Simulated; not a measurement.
# Pd2Tl4, r2SCAN: a self-consistent calculation at fixed positions

Program: an electronic-structure code (development build), plane waves with its own PAW datasets. The cell is a known structure type with other elements put in, then strained and with its atoms displaced. It was generated, and needn't be a real material.

## Input

Lengths are in Å, energies in eV and positions fractional. Keys for the starting density, mixing and convergence are left out.

```yaml
crystal:
  lattice:
    - [0.045468, -0.019581, 5.450933]
    - [3.404878, -3.344909, 2.765337]
    - [3.398315, 3.383814, -2.709599]
  atoms:
    - { symbol: Pd, position: [0.214538, 0.998504, 0.00717] }
    - { symbol: Pd, position: [0.710509, 0.018089, 0.970326] }
    - { symbol: Tl, position: [0.652247, 0.492201, 0.816474] }
    - { symbol: Tl, position: [0.18561, 0.166599, 0.52776] }
    - { symbol: Tl, position: [0.321143, 0.500834, 0.174719] }
    - { symbol: Tl, position: [0.846828, 0.816984, 0.500631] }
kpoints:
  mp_grid: { grid: [4, 4, 4], shift: [0.5, 0.5, 0.0] }
magnetization:
  spin_polarized: false
scf:
  occupations: { method: fermi_dirac, width: 0.0558 }
  lower_state_search: "off"
hamiltonian:
  pseudopotentials: { kind: paw }
  xc: r2scan
basis:
  ecutwfc: 500
```

## Result

- Free energy: -59806.2843 eV per cell, -9967.7141 eV per atom (its zero depends on the PAW datasets)
- Energy extrapolated to zero smearing: -59806.2728 eV per cell
- Valence electrons: 88
- k-points at the start of the run: 32
- Spin: not polarised

Electrons near each atom are the smooth valence density's integral over a sphere (radii in Å: Pd 1.40, Tl 1.40). The spheres may overlap, only waves up to 11 Å⁻¹ are summed, and the values aren't ionic charges.

| Atom | Electrons |
|---|---|
| Pd 1 | 17.42 |
| Pd 2 | 17.47 |
| Tl 3 | 11.39 |
| Tl 4 | 11.42 |
| Tl 5 | 11.37 |
| Tl 6 | 11.37 |

Long-wave Fourier components of the smooth valence density, as its integral over the cell times exp(-iG·r), in electrons:

| h k l | d, Å | Re | Im |
|---|---|---|---|
| 0 0 1 | 4.804 | 18.8 | 4.10 |
| 0 1 0 | 4.749 | 19.2 | -1.53 |
| 1 1 0 | 4.288 | 0.81 | 1.80 |
| 1 1 -1 | 4.245 | 3.75 | 0.11 |
| 1 0 -1 | 4.219 | 2.95 | 1.20 |
| 1 0 0 | 4.215 | -0.76 | -1.76 |
| 0 1 1 | 3.401 | 13.3 | 0.39 |
| 0 1 -1 | 3.354 | 9.70 | -4.20 |
| 2 1 -1 | 2.725 | 4.54 | -6.09 |
| 1 1 1 | 2.673 | 18.0 | 0.19 |
| 1 2 0 | 2.662 | -16.2 | -0.55 |
| 1 0 -2 | 2.647 | 23.8 | 1.32 |
| 1 0 1 | 2.644 | -19.2 | -1.22 |
| 1 1 -2 | 2.642 | -10.9 | -0.97 |

This state isn't known to be the ground state.
